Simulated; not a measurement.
# BiLuNi, PBE with spin-orbit coupling: a self-consistent calculation at fixed positions

Program: an electronic-structure code (development build), plane waves with its own PAW datasets. The cell is a known structure type with other elements put in, at an estimated volume. It was generated, and needn't be a real material.

## Input

Lengths are in Å, energies in eV and positions fractional. Keys for the starting density, mixing and convergence are left out.

```yaml
crystal:
  lattice:
    - [0.0, 3.194459, 3.194459]
    - [3.194459, 0.0, 3.194459]
    - [3.194459, 3.194459, 0.0]
  atoms:
    - { symbol: Bi, position: [0.0, 0.0, 0.0] }
    - { symbol: Lu, position: [0.5, 0.5, 0.5] }
    - { symbol: Ni, position: [0.25, 0.25, 0.25] }
kpoints:
  mp_grid: { grid: [5, 5, 5], shift: [0.0, 0.0, 0.0] }
magnetization:
  noncollinear: true
  spin_orbit: true
scf:
  occupations: { method: fermi_dirac }
hamiltonian:
  pseudopotentials: { kind: paw_fr }
  xc: pbe
basis:
  ecutwfc: 420
```

## Result

- Free energy: -33029.7319 eV per cell, -11009.9106 eV per atom (its zero depends on the PAW datasets)
- Energy extrapolated to zero smearing: -33029.7259 eV per cell
- Valence electrons: 58
- k-points at the start of the run: 10
- Spin: spinor wavefunctions, with every site's spin moment under 0.01 μB

Electrons near each atom are the smooth valence density's integral over a sphere (radii in Å: Bi 1.40, Lu 1.40, Ni 1.38). The spheres may overlap, only waves up to 11 Å⁻¹ are summed, and the values aren't ionic charges.

| Atom | Electrons |
|---|---|
| Bi 1 | 13.08 |
| Lu 2 | 22.95 |
| Ni 3 | 17.75 |

Long-wave Fourier components of the smooth valence density, as its integral over the cell times exp(-iG·r), in electrons:

| h k l | d, Å | Re | Im |
|---|---|---|---|
| 0 0 1 | 3.689 | -9.46 | -14.9 |
| 0 1 0 | 3.689 | -9.46 | -14.9 |
| 1 0 0 | 3.689 | -9.46 | -14.9 |
| 1 1 1 | 3.689 | -9.46 | 14.9 |
| 0 1 1 | 3.195 | 12.2 | 0.00 |
| 1 0 1 | 3.195 | 12.2 | 0.00 |
| 1 1 0 | 3.195 | 12.2 | 0.00 |
| 0 1 -1 | 2.259 | 30.9 | 0.00 |
| 1 0 -1 | 2.259 | 30.9 | 0.00 |
| 1 1 2 | 2.259 | 30.9 | 0.00 |
| 1 2 1 | 2.259 | 30.9 | 0.00 |
| 1 -1 0 | 2.259 | 30.9 | 0.00 |
| 2 1 1 | 2.259 | 30.9 | 0.00 |
| 0 1 2 | 1.926 | -8.05 | 10.1 |

This state isn't known to be the ground state.
